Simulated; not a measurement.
# Sb2Cs2S4, a composed functional: a self-consistent calculation at fixed positions

Program: an electronic-structure code (development build), plane waves with its own PAW datasets. The cell is a known structure type with other elements put in, then strained and with its atoms displaced. It was generated, and needn't be a real material.

## Input

Lengths are in Å, energies in eV and positions fractional. Keys for the starting density, mixing and convergence are left out.

```yaml
crystal:
  lattice:
    - [3.829349, 6.28975, 0.003308]
    - [3.830492, -6.290445, -0.000953]
    - [2.37756, -0.002112, -5.602134]
  atoms:
    - { symbol: Sb, position: [0.993963, 0.997777, 0.752556] }
    - { symbol: Sb, position: [0.004452, 0.98847, 0.253968] }
    - { symbol: Cs, position: [0.359512, 0.653303, 0.743732] }
    - { symbol: Cs, position: [0.643232, 0.353517, 0.250955] }
    - { symbol: S, position: [0.282309, 0.065389, 0.912621] }
    - { symbol: S, position: [0.917835, 0.734164, 0.586431] }
    - { symbol: S, position: [0.732814, 0.907971, 0.094687] }
    - { symbol: S, position: [0.081746, 0.269749, 0.401635] }
kpoints:
  mp_grid: { grid: [2, 2, 2], shift: [0, 0, 0] }
magnetization:
  spin_polarized: false
scf:
  occupations: { method: fermi_dirac }
hamiltonian:
  pseudopotentials: { kind: paw }
  xc:
    exchange: pbe
    correlation: pbe
    exx: { coeff: 0.149, omega: 0.17 }
basis:
  ecutwfc: 420
```

## Result

The hybrid ran on the mesh above. Its free energy and density were then corrected to a 3×3×3 mesh, by adding the change that a PBE run showed between the two meshes.

- Free energy: -27929.4813 eV per cell, -3491.1852 eV per atom (its zero depends on the PAW datasets)
- Valence electrons: 72
- k-points at the start of the run: 8
- Spin: not polarised

Electrons near each atom are the smooth valence density's integral over a sphere (radii in Å: Sb 1.40, Cs 1.40, S 1.32). The spheres may overlap, only waves up to 11 Å⁻¹ are summed, and the values aren't ionic charges.

| Atom | Electrons |
|---|---|
| Sb 1 | 13.62 |
| Sb 2 | 13.72 |
| Cs 3 | 6.68 |
| Cs 4 | 6.68 |
| S 5 | 5.49 |
| S 6 | 5.70 |
| S 7 | 5.63 |
| S 8 | 5.56 |

Long-wave Fourier components of the smooth valence density, as the integral over the cell of the density times exp(-iG·r), in electrons:

| h k l | d, Å | Re | Im |
|---|---|---|---|
| 1 -1 0 | 6.290 | 29.5 | -1.40 |
| 1 0 0 | 6.152 | 24.4 | 0.21 |
| 0 1 0 | 6.151 | 25.5 | 1.97 |
| 0 0 1 | 5.603 | -0.31 | -0.49 |
| 0 1 1 | 5.096 | -3.58 | 0.57 |
| 1 0 1 | 5.094 | 2.82 | -0.58 |
| 1 -1 -1 | 4.185 | 2.14 | 0.28 |
| 1 -1 1 | 4.182 | -3.05 | -1.14 |
| 1 1 1 | 3.707 | -0.16 | -0.01 |
| 2 -1 0 | 3.604 | 26.3 | 0.69 |
| 1 -2 0 | 3.604 | 26.0 | -2.65 |
| 1 0 -1 | 3.580 | -13.4 | 0.41 |
| 0 1 -1 | 3.579 | 13.7 | -0.16 |
| 1 1 0 | 3.526 | 19.7 | 0.56 |

This state isn't known to be the ground state.
